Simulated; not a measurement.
# Te2Ru2Cs2, PBE: a self-consistent calculation at fixed positions

Program: an electronic-structure code (development build), plane waves with its own PAW datasets. The cell is a known structure type with other elements put in, then strained and with its atoms displaced. It was generated, and needn't be a real material.

## Input

Lengths are in Å, energies in eV and positions fractional. Keys for the starting density, mixing and convergence are left out.

```yaml
crystal:
  lattice:
    - [5.937493, -0.020207, -0.018071]
    - [-0.017287, 5.072394, 0.015178]
    - [-0.021934, 0.021536, 7.217022]
  atoms:
    - { symbol: Te, position: [0.263219, 0.007968, 0.292673] }
    - { symbol: Te, position: [0.803154, 0.003586, 0.723846] }
    - { symbol: Ru, position: [0.979634, 0.018403, 0.010713] }
    - { symbol: Ru, position: [0.555494, 0.036565, 0.018138] }
    - { symbol: Cs, position: [0.294209, 0.511848, 0.700839] }
    - { symbol: Cs, position: [0.707601, 0.515043, 0.234206] }
kpoints:
  mp_grid: { grid: [3, 4, 3], shift: [0.0, 0.0, 0.5] }
magnetization:
  spin_polarized: false
scf:
  occupations: { method: fermi_dirac }
  lower_state_search: "off"
hamiltonian:
  pseudopotentials: { kind: paw }
  xc: pbe
basis:
  ecutwfc: 420
```

## Result

- Free energy: -37056.6901 eV per cell, -6176.1150 eV per atom (its zero depends on the PAW datasets)
- Energy extrapolated to zero smearing: -37056.5342 eV per cell
- Valence electrons: 82
- k-points at the start of the run: 19
- Spin: not polarised

Electrons near each atom are the smooth valence density's integral over a sphere (radii in Å: Te 1.40, Ru 1.40, Cs 1.40). The spheres may overlap, only waves up to 11 Å⁻¹ are summed, and the values aren't ionic charges.

| Atom | Electrons |
|---|---|
| Te 1 | 14.19 |
| Te 2 | 14.34 |
| Ru 3 | 15.18 |
| Ru 4 | 15.03 |
| Cs 5 | 6.69 |
| Cs 6 | 6.73 |

Long-wave Fourier components of the smooth valence density, as its integral over the cell times exp(-iG·r), in electrons:

| h k l | d, Å | Re | Im |
|---|---|---|---|
| 0 0 1 | 7.217 | 21.5 | -2.65 |
| 1 0 0 | 5.937 | 0.57 | 5.89 |
| 0 1 0 | 5.072 | 40.3 | -4.48 |
| 1 0 -1 | 4.599 | 13.4 | 3.92 |
| 1 0 1 | 4.572 | -12.1 | 15.0 |
| 0 1 1 | 4.162 | 19.0 | -5.67 |
| 0 1 -1 | 4.138 | 20.1 | -2.32 |
| 1 -1 0 | 3.869 | 5.28 | 3.90 |
| 1 1 0 | 3.844 | 6.58 | 5.71 |
| 0 0 2 | 3.608 | -5.01 | -5.03 |
| 1 -1 -1 | 3.422 | 25.8 | 0.15 |
| 1 -1 1 | 3.398 | -27.1 | 6.94 |
| 1 1 1 | 3.393 | -24.6 | 11.5 |
| 1 1 -1 | 3.392 | 26.9 | -0.12 |

This state isn't known to be the ground state.
